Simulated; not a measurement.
# VCrO2, PBE: a self-consistent calculation at fixed positions

Program: an electronic-structure code (development build), plane waves with its own PAW datasets. The cell is a known structure type with other elements put in, at an estimated volume. It was generated, and needn't be a real material.

## Input

Lengths are in Å, energies in eV and positions fractional. Keys for the starting density, mixing and convergence are left out.

```yaml
crystal:
  lattice:
    - [0.68983367, -2.79794772, 0.0]
    - [0.68983367, -1.31393269, -2.47024412]
    - [5.32930441, 2.79794772, 0.0]
  atoms:
    - { symbol: V, position: [0.0, 0.0, 0.0], spin: 2, spin_axis: [1.0, 0.0, 0.0] }
    - { symbol: Cr, position: [0.0, 0.5, 0.5], spin: 3, spin_axis: [1.0, 0.0, 0.0] }
    - { symbol: O, position: [0.222, 0.889, 0.333] }
    - { symbol: O, position: [0.778, 0.111, 0.667] }
kpoints:
  mp_grid: { grid: [7, 7, 3], shift: [0.0, 0.0, 0.5] }
magnetization:
  noncollinear: true
  spin_orbit: false
  spin_spiral: { q: [0.0, 0.0, 0.5] }
scf:
  occupations: { method: fermi_dirac }
hamiltonian:
  pseudopotentials: { kind: paw }
  xc: pbe
basis:
  ecutwfc: 420
```

## Result

- Free energy: -7425.6288 eV per cell, -1856.4072 eV per atom (its zero depends on the PAW datasets)
- Energy extrapolated to zero smearing: -7425.5884 eV per cell
- Valence electrons: 39
- k-points at the start of the run: 44
- Spin: spinor wavefunctions

Electrons near each atom are the smooth valence density's integral over a sphere (radii in Å: V 1.40, Cr 1.40, O 0.95). The spheres may overlap, only waves up to 11 Å⁻¹ are summed, and the values aren't ionic charges. The spin moments are the program's own, under a smooth weight round each atom that overlaps its neighbours', so an atom can show some of a neighbour's spin and they needn't add up to the total. Each is in the spiral's frame at its atom.

| Atom | Electrons | Spin moment (x, y, z), μB |
|---|---|---|
| V 1 | 12.48 | 1.35, 0.00, 0.00 |
| Cr 2 | 14.77 | 2.49, 0.00, 0.00 |
| O 3 | 5.86 | 0.45, 0.14, 0.00 |
| O 4 | 5.86 | 0.45, -0.14, 0.00 |

Long-wave Fourier components of the smooth valence density, as its integral over the cell times exp(-iG·r), in electrons:

| h k l | d, Å | Re | Im |
|---|---|---|---|
| 0 0 1 | 5.785 | -6.48 | 0.00 |
| 0 0 2 | 2.892 | 13.0 | 0.00 |
| 0 1 0 | 2.470 | 4.84 | 0.00 |
| 1 0 -1 | 2.470 | 4.84 | 0.00 |
| 1 1 0 | 2.470 | 4.84 | 0.00 |
| 0 1 1 | 2.398 | 16.1 | 0.00 |
| 1 0 0 | 2.398 | 16.1 | 0.00 |
| 1 1 -1 | 2.398 | 16.1 | 0.00 |
| 0 1 -1 | 2.163 | 7.12 | 0.00 |
| 1 0 -2 | 2.163 | 7.12 | 0.00 |
| 1 1 1 | 2.163 | 7.12 | 0.00 |
| 0 1 2 | 2.026 | -6.79 | 0.00 |
| 1 0 1 | 2.026 | -6.79 | 0.00 |
| 1 1 -2 | 2.026 | -6.79 | 0.00 |

This state isn't known to be the ground state.
